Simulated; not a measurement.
# Zn2Br4, a composed functional: a self-consistent calculation at fixed positions

Program: an electronic-structure code (development build), plane waves with its own PAW datasets. The cell is strained, with displaced atoms. It was generated, and needn't be a real material.

## Input

Lengths are in Å, energies in eV and positions fractional. Keys for the starting density, mixing and convergence are left out.

```yaml
crystal:
  lattice:
    - [5.773083, 3.391103, -0.035958]
    - [-1.951931, 3.438856, 0.075807]
    - [-0.075218, -2.19658, 5.96389]
  atoms:
    - { symbol: Zn, position: [0.993345, 0.018952, 0.023315] }
    - { symbol: Zn, position: [0.472975, 0.564397, 0.003883] }
    - { symbol: Br, position: [0.133102, 0.390739, 0.767099] }
    - { symbol: Br, position: [0.611334, 0.854592, 0.774571] }
    - { symbol: Br, position: [0.403647, 0.145011, 0.269374] }
    - { symbol: Br, position: [0.868098, 0.662044, 0.2405] }
kpoints:
  mp_grid: { grid: [3, 5, 3], shift: [0.0, 0.0, 0.0] }
magnetization:
  spin_polarized: false
scf:
  occupations: { method: tetrahedron }
  lower_state_search: "off"
hamiltonian:
  pseudopotentials: { kind: paw }
  xc: { exchange: { slater: 0.41, rpbe: 0.59 }, correlation: lda }
basis:
  ecutwfc: 420
```

## Result

- Free energy: -17723.1032 eV per cell, -2953.8505 eV per atom (its zero depends on the PAW datasets)
- Valence electrons: 52
- k-points at the start of the run: 23
- Spin: not polarised

Electrons near each atom are the smooth valence density's integral over a sphere (radii in Å: Zn 1.40, Br 1.40). The spheres may overlap, only waves up to 11 Å⁻¹ are summed, and the values aren't ionic charges.

| Atom | Electrons |
|---|---|
| Zn 1 | 10.90 |
| Zn 2 | 11.13 |
| Br 3 | 6.09 |
| Br 4 | 6.13 |
| Br 5 | 6.08 |
| Br 6 | 6.10 |

Long-wave Fourier components of the smooth valence density, as its integral over the cell times exp(-iG·r), in electrons:

| h k l | d, Å | Re | Im |
|---|---|---|---|
| 1 0 0 | 6.568 | -1.31 | -0.97 |
| 0 0 1 | 5.992 | 22.3 | -1.85 |
| 1 0 -1 | 4.928 | -0.88 | 0.37 |
| 1 0 1 | 4.053 | 1.57 | -1.59 |
| 0 1 0 | 3.797 | 0.39 | 3.50 |
| 0 1 -1 | 3.709 | 0.63 | 5.48 |
| 1 1 -1 | 3.348 | 14.8 | -1.30 |
| 1 -1 0 | 3.346 | 16.8 | 6.32 |
| 2 0 0 | 3.284 | 18.1 | 3.48 |
| 1 1 0 | 3.232 | 4.28 | -1.30 |
| 2 0 -1 | 3.148 | 4.10 | 4.69 |
| 1 -1 1 | 3.124 | 3.77 | 4.96 |
| 0 0 2 | 2.996 | 5.36 | -1.01 |
| 1 0 -2 | 2.950 | -0.24 | 1.77 |

This state isn't known to be the ground state.
